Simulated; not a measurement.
# TlS6, a composed functional: a self-consistent calculation at fixed positions

Program: an electronic-structure code (development build), plane waves with its own PAW datasets. The cell is a crystal's, with a point defect. It was generated, and needn't be a real material.

## Input

Lengths are in Å, energies in eV and positions fractional. Keys for the starting density, mixing and convergence are left out.

```yaml
crystal:
  lattice:
    - [-1.57073, 1.571805, 4.00493]
    - [3.143579, -0.002709, 0.001888]
    - [-0.005417, 6.278807, 0.001172]
  atoms:
    - { symbol: Tl, position: [0.022604, 0.975598, 0.456162] }
    - { symbol: S, position: [0.031819, 0.501052, 0.261405] }
    - { symbol: S, position: [0.926753, 0.47595, 0.785105] }
    - { symbol: S, position: [0.498993, 0.340762, 0.643509] }
    - { symbol: S, position: [0.465269, 0.260991, 0.117658] }
    - { symbol: S, position: [0.475486, 0.726961, 0.881535] }
    - { symbol: S, position: [0.491467, 0.726608, 0.348604] }
kpoints:
  mp_grid: { grid: [5, 6, 3], shift: [0.0, 0.0, 0.0] }
magnetization:
  spin_polarized: false
scf:
  occupations: { method: tetrahedron }
  lower_state_search: "off"
hamiltonian:
  pseudopotentials: { kind: paw }
  xc: { exchange: r2scan, correlation: pbesol }
total_charge: -2
basis:
  ecutwfc: 500
```

## Result

- Free energy: -16860.6436 eV per cell, -2408.6634 eV per atom (its zero depends on the PAW datasets)
- Valence electrons: 51
- k-points at the start of the run: 46
- Spin: not polarised

Electrons near each atom are the smooth valence density's integral over a sphere (radii in Å: Tl 1.40, S 1.32). The spheres may overlap, only waves up to 11 Å⁻¹ are summed, and the values aren't ionic charges.

| Atom | Electrons |
|---|---|
| Tl 1 | 13.31 |
| S 2 | 7.27 |
| S 3 | 6.14 |
| S 4 | 6.56 |
| S 5 | 6.84 |
| S 6 | 6.70 |
| S 7 | 6.62 |

Long-wave Fourier components of the smooth valence density, as its integral over the cell times exp(-iG·r), in electrons:

| h k l | d, Å | Re | Im |
|---|---|---|---|
| 0 0 1 | 5.845 | -8.33 | -3.14 |
| 1 0 1 | 4.069 | -12.0 | -1.98 |
| 1 0 0 | 4.006 | 1.05 | -1.94 |
| 0 1 0 | 2.928 | -0.83 | 1.03 |
| 1 -1 0 | 2.925 | 3.68 | -1.72 |
| 1 0 2 | 2.923 | 2.08 | 3.51 |
| 0 0 2 | 2.923 | -0.20 | 4.96 |
| 1 0 -1 | 2.854 | -4.50 | 2.52 |
| 1 -1 1 | 2.770 | -5.59 | 0.42 |
| 0 1 1 | 2.767 | -4.79 | -3.50 |
| 0 1 -1 | 2.490 | -5.71 | 1.01 |
| 1 -1 -1 | 2.485 | -6.41 | 2.30 |
| 1 -1 2 | 2.223 | 1.79 | -0.61 |
| 0 1 2 | 2.220 | 1.20 | 2.69 |

This state isn't known to be the ground state.
